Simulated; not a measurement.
# Tm3SiMn3Ga2, PBE: a self-consistent calculation at fixed positions

Program: an electronic-structure code (development build), plane waves with its own PAW datasets. The cell is strained, with displaced atoms. It was generated, and needn't be a real material.

## Input

Lengths are in Å, energies in eV and positions fractional. Keys for the starting density, mixing and convergence are left out.

```yaml
crystal:
  lattice:
    - [3.555366, 6.052604, -0.008328]
    - [-3.573087, 6.062835, -0.015596]
    - [0.004428, -0.008416, 4.40834]
  atoms:
    - { symbol: Tm, position: [0.601167, 0.420883, 0.499239] }
    - { symbol: Tm, position: [0.489727, 0.001998, 0.543213] }
    - { symbol: Tm, position: [0.029014, 0.510032, 0.532887] }
    - { symbol: Si, position: [0.00575, 0.990855, 0.463372] }
    - { symbol: Mn, position: [0.239322, 0.731393, 0.026843] }
    - { symbol: Mn, position: [0.78813, 0.982059, 0.971762] }
    - { symbol: Mn, position: [0.009804, 0.201381, 0.940096] }
    - { symbol: Ga, position: [0.350305, 0.287872, 0.05774] }
    - { symbol: Ga, position: [0.734879, 0.594866, 0.993936] }
kpoints:
  mp_grid: { grid: [3, 3, 4], shift: [0.0, 0.5, 0.5] }
magnetization:
  spin_polarized: false
scf:
  occupations: { method: fermi_dirac }
  lower_state_search: "off"
hamiltonian:
  pseudopotentials: { kind: paw }
  xc: pbe
basis:
  ecutwfc: 420
```

## Result

- Free energy: -58630.3025 eV per cell, -6514.4781 eV per atom (its zero depends on the PAW datasets)
- Energy extrapolated to zero smearing: -58629.5621 eV per cell
- Valence electrons: 144
- k-points at the start of the run: 18
- Spin: not polarised

Electrons near each atom are the smooth valence density's integral over a sphere (radii in Å: Tm 1.40, Si 1.40, Mn 1.40, Ga 1.40). The spheres may overlap, only waves up to 11 Å⁻¹ are summed, and the values aren't ionic charges.

| Atom | Electrons |
|---|---|
| Tm 1 | 20.88 |
| Tm 2 | 20.89 |
| Tm 3 | 20.91 |
| Si 4 | 3.15 |
| Mn 5 | 14.05 |
| Mn 6 | 14.25 |
| Mn 7 | 14.32 |
| Ga 8 | 12.13 |
| Ga 9 | 12.13 |

Long-wave Fourier components of the smooth valence density, as its integral over the cell times exp(-iG·r), in electrons:

| h k l | d, Å | Re | Im |
|---|---|---|---|
| 0 1 0 | 6.152 | -11.5 | -11.4 |
| 1 0 0 | 6.136 | -4.15 | 8.09 |
| 1 1 0 | 6.058 | -12.0 | 2.59 |
| 0 0 1 | 4.408 | -0.26 | 9.59 |
| 0 1 -1 | 3.590 | 14.6 | 1.32 |
| 1 0 -1 | 3.581 | 25.9 | -9.84 |
| 1 0 1 | 3.580 | 14.0 | 0.58 |
| 0 1 1 | 3.577 | 18.4 | 11.0 |
| 1 1 -1 | 3.571 | 13.7 | 7.47 |
| 1 -1 0 | 3.564 | -13.3 | -4.52 |
| 1 1 1 | 3.558 | 23.5 | -6.67 |
| 1 2 0 | 3.518 | -10.6 | 13.5 |
| 2 1 0 | 3.509 | 3.98 | -0.27 |
| 0 2 0 | 3.076 | 28.3 | 0.68 |

This state isn't known to be the ground state.
